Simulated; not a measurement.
# Cs2I2Ag2BrCl, a composed functional: a self-consistent calculation at fixed positions

Program: an electronic-structure code (development build), plane waves with its own PAW datasets. The cell is a crystal's, with a point defect. It was generated, and needn't be a real material.

## Input

Lengths are in Å, energies in eV and positions fractional. Keys for the starting density, mixing and convergence are left out.

```yaml
crystal:
  lattice:
    - [4.718145, 0.002235, 0.031179]
    - [2.35545, -7.61603, -0.070877]
    - [-0.049296, -0.084343, -7.487328]
  atoms:
    - { symbol: Cs, position: [0.402138, 0.209011, 0.245428] }
    - { symbol: Cs, position: [0.606094, 0.798298, 0.750218] }
    - { symbol: I, position: [0.308096, 0.400127, 0.742384] }
    - { symbol: I, position: [0.711233, 0.596473, 0.253433] }
    - { symbol: Ag, position: [0.873967, 0.234969, 0.748927] }
    - { symbol: Ag, position: [0.116999, 0.76338, 0.253097] }
    - { symbol: Br, position: [0.986673, 0.004506, 0.489194] }
    - { symbol: Cl, position: [0.997928, 0.011685, 0.003529] }
kpoints:
  mp_grid: { grid: [2, 1, 2], shift: [0, 0, 0] }
magnetization:
  spin_polarized: false
scf:
  occupations: { method: fermi_dirac, width: 0.0201 }
hamiltonian:
  pseudopotentials: { kind: paw }
  xc:
    exchange: pbe
    correlation: pbe
    exx: [{ coeff: 0.235, omega: 0.585 }, { coeff: 0.129 }]
basis:
  ecutwfc: 420
```

## Result

The hybrid ran on the mesh above. Its free energy and density were then corrected to a 4×3×3 mesh, by adding the change that a PBE run showed between the two meshes.

- Free energy: -45443.1160 eV per cell, -5680.3895 eV per atom (its zero depends on the PAW datasets)
- Valence electrons: 104
- k-points at the start of the run: 4
- Spin: not polarised

Electrons near each atom are the smooth valence density's integral over a sphere (radii in Å: Cs 1.40, I 1.40, Ag 1.40, Br 1.40, Cl 1.28). The spheres may overlap, only waves up to 11 Å⁻¹ are summed, and the values aren't ionic charges.

| Atom | Electrons |
|---|---|
| Cs 1 | 6.71 |
| Cs 2 | 6.70 |
| I 3 | 15.19 |
| I 4 | 15.19 |
| Ag 5 | 18.12 |
| Ag 6 | 18.11 |
| Br 7 | 6.22 |
| Cl 8 | 6.28 |

Long-wave Fourier components of the smooth valence density, as its integral over the cell times exp(-iG·r), in electrons:

| h k l | d, Å | Re | Im |
|---|---|---|---|
| 0 1 0 | 7.616 | -5.62 | -1.01 |
| 0 0 1 | 7.485 | -1.10 | -0.58 |
| 0 1 1 | 5.400 | 38.7 | -0.29 |
| 0 1 -1 | 5.279 | -36.3 | -0.55 |
| 1 0 0 | 4.508 | 16.2 | 1.81 |
| 1 1 0 | 4.506 | 17.0 | 1.57 |
| 1 0 -1 | 3.895 | 2.81 | 2.30 |
| 1 1 -1 | 3.870 | -1.12 | -2.07 |
| 1 1 1 | 3.850 | 1.91 | 0.29 |
| 1 0 1 | 3.829 | -1.91 | -2.17 |
| 0 2 0 | 3.808 | -19.4 | -0.70 |
| 0 0 2 | 3.743 | -52.7 | -0.15 |
| 1 -1 0 | 3.457 | 11.2 | -0.93 |
| 1 2 0 | 3.455 | 12.4 | -2.01 |

This state isn't known to be the ground state.
